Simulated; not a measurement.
# ZnCl3, r2SCAN: a self-consistent calculation at fixed positions

Program: an electronic-structure code (development build), plane waves with its own PAW datasets. The system is an isolated atom, molecule or cluster in a periodic box.

## Input

Lengths are in Å, energies in eV and positions fractional. Keys for the starting density, mixing and convergence are left out.

```yaml
crystal:
  lattice:
    - [12.028624, 0.0, 0.0]
    - [0.0, 12.028624, 0.0]
    - [0.0, 0.0, 12.028624]
  atoms:
    - { symbol: Zn, position: [0.5, 0.5, 0.5] }
    - { symbol: Cl, position: [0.388613015, 0.388613015, 0.611386985] }
    - { symbol: Cl, position: [0.611386985, 0.388613015, 0.388613015] }
    - { symbol: Cl, position: [0.388613015, 0.611386985, 0.388613015] }
kpoints:
  mp_grid: { grid: [1, 1, 1], shift: [0.0, 0.0, 0.0] }
magnetization:
  spin_polarized: true
scf:
  occupations: { method: gaussian, width: 0.0472 }
hamiltonian:
  pseudopotentials: { kind: paw }
  xc: r2scan
basis:
  ecutwfc: 500
```

## Result

- Free energy: -6577.6483 eV per cell, -1644.4121 eV per atom (its zero depends on the PAW datasets)
- Energy extrapolated to zero smearing: -6577.6444 eV per cell
- Valence electrons: 33
- k-points at the start of the run: 1
- Spin: collinear
- Total spin moment of the cell: about -1.0 μB

Electrons near each atom are the smooth valence density's integral over a sphere (radii in Å: Zn 1.40, Cl 1.28). The spheres may overlap, only waves up to 11 Å⁻¹ are summed, and the values aren't ionic charges. The spin moments are the program's own, from other spheres that don't overlap.

| Atom | Electrons | Spin moment, μB |
|---|---|---|
| Zn 1 | 11.05 | 0.01 |
| Cl 2 | 6.06 | -0.24 |
| Cl 3 | 6.06 | -0.24 |
| Cl 4 | 6.06 | -0.24 |

Long-wave Fourier components of the smooth valence density, as its integral over the cell times exp(-iG·r), in electrons:

| h k l | d, Å | Re | Im |
|---|---|---|---|
| 0 0 1 | 12.029 | -26.9 | -4.44 |
| 0 1 0 | 12.029 | -26.9 | -4.44 |
| 1 0 0 | 12.029 | -26.9 | -4.44 |
| 0 1 1 | 8.505 | 25.1 | 6.51 |
| 0 1 -1 | 8.505 | 19.7 | 0.00 |
| 1 0 1 | 8.505 | 25.1 | 6.51 |
| 1 0 -1 | 8.505 | 19.7 | 0.00 |
| 1 1 0 | 8.505 | 25.1 | 6.51 |
| 1 -1 0 | 8.505 | 19.7 | 0.00 |
| 1 1 1 | 6.945 | -25.1 | -12.1 |
| 1 1 -1 | 6.945 | -17.1 | 2.56 |
| 1 -1 1 | 6.945 | -17.1 | 2.56 |
| 1 -1 -1 | 6.945 | -17.1 | -2.56 |
| 0 0 2 | 6.014 | 13.6 | 5.99 |

This state isn't known to be the ground state.
